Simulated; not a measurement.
# TmK3O8V2, a composed functional: a self-consistent calculation at fixed positions

Program: an electronic-structure code (development build), plane waves with its own PAW datasets. The cell is strained, with displaced atoms. It was generated, and needn't be a real material.

## Input

Lengths are in Å, energies in eV and positions fractional. Keys for the starting density, mixing and convergence are left out.

```yaml
crystal:
  lattice:
    - [5.96094488, 0.03194946, -0.00196962]
    - [-2.9528034, 5.12683276, 0.00227807]
    - [-0.00254709, 0.00193116, 7.7943527]
  atoms:
    - { symbol: Tm, position: [0.99269563, 0.99262395, 0.49617574] }
    - { symbol: K, position: [0.65990294, 0.33275562, 0.71120543] }
    - { symbol: K, position: [0.3320535, 0.65821555, 0.29373748] }
    - { symbol: O, position: [0.69050286, 0.35153873, 0.02877759] }
    - { symbol: O, position: [0.32886644, 0.67203452, 0.95090734] }
    - { symbol: O, position: [0.16755761, 0.81002856, 0.67411374] }
    - { symbol: O, position: [0.1707727, 0.3315378, 0.66703159] }
    - { symbol: O, position: [0.65901849, 0.83917523, 0.6713328] }
    - { symbol: O, position: [0.8305902, 0.18241754, 0.33234793] }
    - { symbol: O, position: [0.35814457, 0.16368384, 0.33057019] }
    - { symbol: O, position: [0.81315014, 0.63498641, 0.32578112] }
    - { symbol: V, position: [0.67487539, 0.34155459, 0.24341472] }
    - { symbol: V, position: [0.32979008, 0.66588444, 0.74705754] }
    - { symbol: K, position: [0.00137764, 0.00079221, 0.99799473] }
kpoints:
  mp_grid: { grid: [4, 4, 3], shift: [0.5, 0.5, 0.5] }
magnetization:
  spin_polarized: false
scf:
  occupations: { method: fermi_dirac }
  lower_state_search: "off"
hamiltonian:
  pseudopotentials: { kind: paw }
  xc:
    exchange: { pbe: { weight: 1.0, kappa: 1.088, mu: 0.1578 } }
    correlation: lyp
basis:
  ecutwfc: 420
```

## Result

- Free energy: -27711.2556 eV per cell, -1979.3754 eV per atom (its zero depends on the PAW datasets)
- Energy extrapolated to zero smearing: -27710.9839 eV per cell
- Valence electrons: 124
- k-points at the start of the run: 24
- Spin: not polarised

Electrons near each atom are the smooth valence density's integral over a sphere (radii in Å: Tm 1.40, K 1.40, O 0.95, V 1.40). The spheres may overlap, only waves up to 11 Å⁻¹ are summed, and the values aren't ionic charges.

| Atom | Electrons |
|---|---|
| Tm 1 | 20.96 |
| K 2 | 7.86 |
| K 3 | 7.85 |
| O 4 | 5.68 |
| O 5 | 5.76 |
| O 6 | 5.75 |
| O 7 | 5.67 |
| O 8 | 5.68 |
| O 9 | 5.70 |
| O 10 | 5.67 |
| O 11 | 5.79 |
| V 12 | 14.89 |
| V 13 | 14.86 |
| K 14 | 7.78 |

Long-wave Fourier components of the smooth valence density, as its integral over the cell times exp(-iG·r), in electrons:

| h k l | d, Å | Re | Im |
|---|---|---|---|
| 0 0 1 | 7.794 | -22.5 | 0.45 |
| 1 0 0 | 5.181 | 8.34 | 1.75 |
| 0 1 0 | 5.143 | 5.83 | 0.62 |
| 1 -1 0 | 5.133 | 5.99 | -0.54 |
| 1 0 -1 | 4.316 | -34.6 | 0.54 |
| 1 0 1 | 4.314 | 1.83 | -0.40 |
| 0 1 1 | 4.293 | -35.1 | 0.35 |
| 0 1 -1 | 4.292 | -0.15 | -1.40 |
| 1 -1 -1 | 4.289 | 0.16 | -0.76 |
| 1 -1 1 | 4.285 | -35.1 | -1.42 |
| 0 0 2 | 3.897 | -13.6 | 1.38 |
| 1 0 -2 | 3.115 | 27.3 | 1.01 |
| 1 0 2 | 3.114 | 29.7 | 0.80 |
| 0 1 2 | 3.107 | 27.5 | 0.81 |

This state isn't known to be the ground state.
